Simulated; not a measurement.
# N2Nb2Cr2, PBE: a self-consistent calculation at fixed positions

Program: an electronic-structure code (development build), plane waves with its own PAW datasets. The cell is disordered. It was generated, and needn't be a real material.

## Input

Lengths are in Å, energies in eV and positions fractional. Keys for the starting density, mixing and convergence are left out.

```yaml
crystal:
  lattice:
    - [4.800931, -0.326138, -0.593027]
    - [0.071022, 4.327307, 0.525195]
    - [0.27745, -0.185938, 3.413016]
  atoms:
    - { symbol: "N", position: [0.316256, 0.948548, 0.544091] }
    - { symbol: "N", position: [0.442925, 0.208158, 0.83293] }
    - { symbol: Nb, position: [0.734913, 0.008338, 0.503729] }
    - { symbol: Nb, position: [0.100425, 0.82706, 0.036173] }
    - { symbol: Cr, position: [0.574276, 0.603972, 0.042723] }
    - { symbol: Cr, position: [0.161512, 0.354049, 0.449424] }
kpoints:
  mp_grid: { grid: [4, 4, 5], shift: [0.5, 0.5, 0.5] }
magnetization:
  spin_polarized: false
scf:
  occupations: { method: fermi_dirac }
  lower_state_search: "off"
hamiltonian:
  pseudopotentials: { kind: paw }
  xc: pbe
basis:
  ecutwfc: 420
```

## Result

- Free energy: -16622.1749 eV per cell, -2770.3625 eV per atom (its zero depends on the PAW datasets)
- Energy extrapolated to zero smearing: -16622.0517 eV per cell
- Valence electrons: 64
- k-points at the start of the run: 40
- Spin: not polarised

Electrons near each atom are the smooth valence density's integral over a sphere (radii in Å: N 1.02, Nb 1.40, Cr 1.40). The spheres may overlap, only waves up to 11 Å⁻¹ are summed, and the values aren't ionic charges.

| Atom | Electrons |
|---|---|
| N 1 | 5.20 |
| N 2 | 5.02 |
| Nb 3 | 11.96 |
| Nb 4 | 12.11 |
| Cr 5 | 13.79 |
| Cr 6 | 14.03 |

Long-wave Fourier components of the smooth valence density, as the integral over the cell of the density times exp(-iG·r), in electrons:

| h k l | d, Å | Re | Im |
|---|---|---|---|
| 1 0 0 | 4.835 | -2.87 | -5.99 |
| 0 1 0 | 4.341 | 2.61 | 3.07 |
| 0 0 1 | 3.420 | -1.66 | -3.38 |
| 1 -1 0 | 3.336 | 9.17 | 5.14 |
| 1 1 0 | 3.134 | -1.61 | 1.85 |
| 1 0 -1 | 2.837 | -6.24 | 6.86 |
| 0 1 1 | 2.776 | -4.60 | 19.8 |
| 1 0 1 | 2.749 | -7.46 | 0.14 |
| 0 1 -1 | 2.605 | -9.64 | 9.97 |
| 1 -1 -1 | 2.481 | 2.51 | -12.5 |
| 2 0 0 | 2.418 | -2.18 | -15.6 |
| 1 1 1 | 2.340 | 12.2 | -7.36 |
| 1 -1 1 | 2.305 | 10.6 | -17.1 |
| 1 1 -1 | 2.282 | 16.6 | -5.64 |

This state isn't known to be the ground state. Spin polarisation was switched off, and a magnetic state may lie much lower.
